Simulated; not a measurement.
# CeCu5, a composed functional: a self-consistent calculation at fixed positions

Program: an electronic-structure code (development build), plane waves with its own PAW datasets. The cell is strained, with displaced atoms. It was generated, and needn't be a real material.

## Input

Lengths are in Å, energies in eV and positions fractional. Keys for the starting density, mixing and convergence are left out.

```yaml
crystal:
  lattice:
    - [5.053851, -0.029902, 0.06962]
    - [-2.552821, 4.514916, -0.033305]
    - [0.055956, 0.001397, 4.160687]
  atoms:
    - { symbol: Ce, position: [0.014731, 0.02436, 0.955223] }
    - { symbol: Cu, position: [0.279206, 0.608021, 0.98509] }
    - { symbol: Cu, position: [0.607677, 0.312123, 0.926348] }
    - { symbol: Cu, position: [0.530309, 0.015762, 0.52971] }
    - { symbol: Cu, position: [0.536517, 0.477795, 0.458493] }
    - { symbol: Cu, position: [0.016194, 0.497944, 0.545228] }
kpoints:
  mp_grid: { grid: [4, 4, 4], shift: [0.0, 0.0, 0.0] }
magnetization:
  spin_polarized: false
scf:
  occupations: { method: cold, width: 0.2544 }
  lower_state_search: "off"
hamiltonian:
  pseudopotentials: { kind: paw }
  xc: { exchange: { rpw86: 0.68, rpbe: 0.32 }, correlation: pbe }
basis:
  ecutwfc: 420
```

## Result

- Free energy: -39847.4967 eV per cell, -6641.2494 eV per atom (its zero depends on the PAW datasets)
- Energy extrapolated to zero smearing: -39847.4608 eV per cell
- Valence electrons: 107
- k-points at the start of the run: 36
- Spin: not polarised

Electrons near each atom are the smooth valence density's integral over a sphere (radii in Å: Ce 1.40, Cu 1.40). The spheres may overlap, only waves up to 11 Å⁻¹ are summed, and the values aren't ionic charges.

| Atom | Electrons |
|---|---|
| Ce 1 | 9.39 |
| Cu 2 | 18.76 |
| Cu 3 | 19.02 |
| Cu 4 | 18.74 |
| Cu 5 | 18.71 |
| Cu 6 | 18.84 |

Long-wave Fourier components of the smooth valence density, as the integral over the cell of the density times exp(-iG·r), in electrons:

| h k l | d, Å | Re | Im |
|---|---|---|---|
| 0 1 0 | 4.500 | -28.6 | -10.3 |
| 1 -1 0 | 4.428 | -22.8 | -3.46 |
| 1 0 0 | 4.384 | -24.7 | -1.40 |
| 0 0 1 | 4.160 | -9.91 | 14.2 |
| 1 -1 1 | 3.068 | 11.9 | -8.85 |
| 0 1 1 | 3.056 | 7.07 | 0.00 |
| 1 0 1 | 3.054 | 3.68 | -10.1 |
| 0 1 -1 | 3.053 | -3.35 | -0.17 |
| 1 -1 -1 | 2.997 | 5.92 | 14.2 |
| 1 0 -1 | 2.982 | 7.21 | -12.0 |
| 1 -2 0 | 2.593 | 17.3 | 1.64 |
| 1 1 0 | 2.566 | 12.2 | 18.3 |
| 2 -1 0 | 2.526 | 15.5 | 18.3 |
| 0 2 0 | 2.250 | 32.5 | -2.83 |

This state isn't known to be the ground state. Spin polarisation was switched off, and a magnetic state may lie much lower.
